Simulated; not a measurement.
# ErAs, PBE: a self-consistent calculation at fixed positions

Program: an electronic-structure code (development build), plane waves with its own PAW datasets. The cell is a known structure type with other elements put in, then strained and with its atoms displaced. It was generated, and needn't be a real material.

## Input

Lengths are in Å, energies in eV and positions fractional. Keys for the starting density, mixing and convergence are left out.

```yaml
crystal:
  lattice:
    - [-0.038794, 2.849488, 2.790053]
    - [3.073694, -0.097363, 2.848622]
    - [2.913026, 2.747389, 0.063305]
  atoms:
    - { symbol: Er, position: [0.510729, 0.440381, 0.52628] }
    - { symbol: As, position: [0.959145, 0.999352, 0.041953] }
kpoints:
  mp_grid: { grid: [5, 5, 6], shift: [0.0, 0.5, 0.5] }
magnetization:
  spin_polarized: false
scf:
  occupations: { method: fermi_dirac }
  lower_state_search: "off"
hamiltonian:
  pseudopotentials: { kind: paw }
  xc: pbe
basis:
  ecutwfc: 420
```

## Result

- Free energy: -16944.5323 eV per cell, -8472.2661 eV per atom (its zero depends on the PAW datasets)
- Energy extrapolated to zero smearing: -16944.2656 eV per cell
- Valence electrons: 37
- k-points at the start of the run: 75
- Spin: not polarised

Electrons near each atom are the smooth valence density's integral over a sphere (radii in Å: Er 1.40, As 1.40). The spheres may overlap, only waves up to 11 Å⁻¹ are summed, and the values aren't ionic charges.

| Atom | Electrons |
|---|---|
| Er 1 | 20.03 |
| As 2 | 14.23 |

Long-wave Fourier components of the smooth valence density, as its integral over the cell times exp(-iG·r), in electrons:

| h k l | d, Å | Re | Im |
|---|---|---|---|
| 0 1 0 | 3.439 | -3.63 | -5.73 |
| 1 0 0 | 3.350 | -4.99 | 3.82 |
| 1 1 1 | 3.296 | -4.48 | -2.21 |
| 0 0 1 | 3.201 | -4.73 | -0.26 |
| 0 1 1 | 3.005 | 24.0 | 0.41 |
| 1 0 1 | 2.842 | 23.3 | -3.28 |
| 1 1 0 | 2.786 | 22.4 | 6.63 |
| 1 -1 0 | 2.139 | 17.3 | -2.82 |
| 1 2 1 | 2.087 | 16.7 | 5.32 |
| 1 0 -1 | 2.002 | 16.4 | 4.54 |
| 1 1 2 | 1.998 | 17.1 | -2.10 |
| 2 1 1 | 1.993 | 17.0 | 2.54 |
| 0 1 -1 | 1.986 | 15.5 | 7.07 |
| 0 2 1 | 1.847 | -1.49 | -6.80 |

This state isn't known to be the ground state.
